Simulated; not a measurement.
# Mo2Rb4O8, PBE: a self-consistent calculation at fixed positions

Program: an electronic-structure code (development build), plane waves with its own PAW datasets. The cell is strained, with displaced atoms. It was generated, and needn't be a real material.

## Input

Lengths are in Å, energies in eV and positions fractional. Keys for the starting density, mixing and convergence are left out.

```yaml
crystal:
  lattice:
    - [0.029823, 6.303858, -0.088081]
    - [6.410348, -3.121355, 0.002883]
    - [3.446553, 0.115771, -7.201711]
  atoms:
    - { symbol: Mo, position: [0.200879, 0.378414, 0.780301] }
    - { symbol: Mo, position: [0.826486, 0.656461, 0.205912] }
    - { symbol: Rb, position: [0.526361, 0.048084, 0.764934] }
    - { symbol: Rb, position: [0.512893, 0.97995, 0.227919] }
    - { symbol: O, position: [0.342796, 0.699409, 0.626202] }
    - { symbol: O, position: [0.659824, 0.314888, 0.374943] }
    - { symbol: O, position: [0.107722, 0.150187, 0.656174] }
    - { symbol: O, position: [0.902869, 0.85674, 0.337027] }
    - { symbol: Rb, position: [0.834575, 0.71631, 0.701626] }
    - { symbol: Rb, position: [0.162062, 0.298235, 0.274854] }
    - { symbol: O, position: [0.358565, 0.2798, 0.93275] }
    - { symbol: O, position: [0.135827, 0.753586, 0.048315] }
    - { symbol: O, position: [0.629138, 0.736352, 0.068538] }
    - { symbol: O, position: [0.884081, 0.298413, 0.905447] }
kpoints:
  mp_grid: { grid: [3, 3, 3], shift: [0.0, 0.0, 0.5] }
magnetization:
  spin_polarized: false
scf:
  occupations: { method: fermi_dirac }
  lower_state_search: "off"
hamiltonian:
  pseudopotentials: { kind: paw }
  xc: pbe
basis:
  ecutwfc: 420
```

## Result

- Free energy: -27526.6842 eV per cell, -1966.1917 eV per atom (its zero depends on the PAW datasets)
- Energy extrapolated to zero smearing: -27526.6842 eV per cell
- Valence electrons: 112
- k-points at the start of the run: 14
- Spin: not polarised

Electrons near each atom are the smooth valence density's integral over a sphere (radii in Å: Mo 1.40, Rb 1.40, O 0.95). The spheres may overlap, only waves up to 11 Å⁻¹ are summed, and the values aren't ionic charges.

| Atom | Electrons |
|---|---|
| Mo 1 | 13.39 |
| Mo 2 | 13.02 |
| Rb 3 | 7.50 |
| Rb 4 | 7.49 |
| O 5 | 5.59 |
| O 6 | 5.51 |
| O 7 | 5.49 |
| O 8 | 5.55 |
| Rb 9 | 7.49 |
| Rb 10 | 7.48 |
| O 11 | 5.72 |
| O 12 | 5.52 |
| O 13 | 5.63 |
| O 14 | 5.56 |

Long-wave Fourier components of the smooth valence density, as its integral over the cell times exp(-iG·r), in electrons:

| h k l | d, Å | Re | Im |
|---|---|---|---|
| 0 0 1 | 7.177 | 10.4 | 1.45 |
| 0 1 1 | 5.947 | 11.7 | -1.48 |
| 0 1 0 | 5.778 | -4.55 | 0.86 |
| 1 -1 0 | 5.541 | 10.8 | 0.82 |
| 1 0 0 | 5.524 | 5.48 | -0.01 |
| 1 0 1 | 4.975 | 18.8 | -1.62 |
| 1 -1 -1 | 4.841 | 14.2 | 1.33 |
| 1 -1 1 | 4.039 | -16.9 | -1.93 |
| 1 0 -1 | 3.954 | -19.6 | -0.35 |
| 0 1 2 | 3.910 | 27.6 | 0.54 |
| 0 1 -1 | 3.767 | -18.1 | 3.34 |
| 0 0 2 | 3.589 | -26.4 | -1.61 |
| 1 1 1 | 3.549 | -10.0 | 1.47 |
| 1 -2 -1 | 3.507 | -14.5 | -1.26 |

This state isn't known to be the ground state.
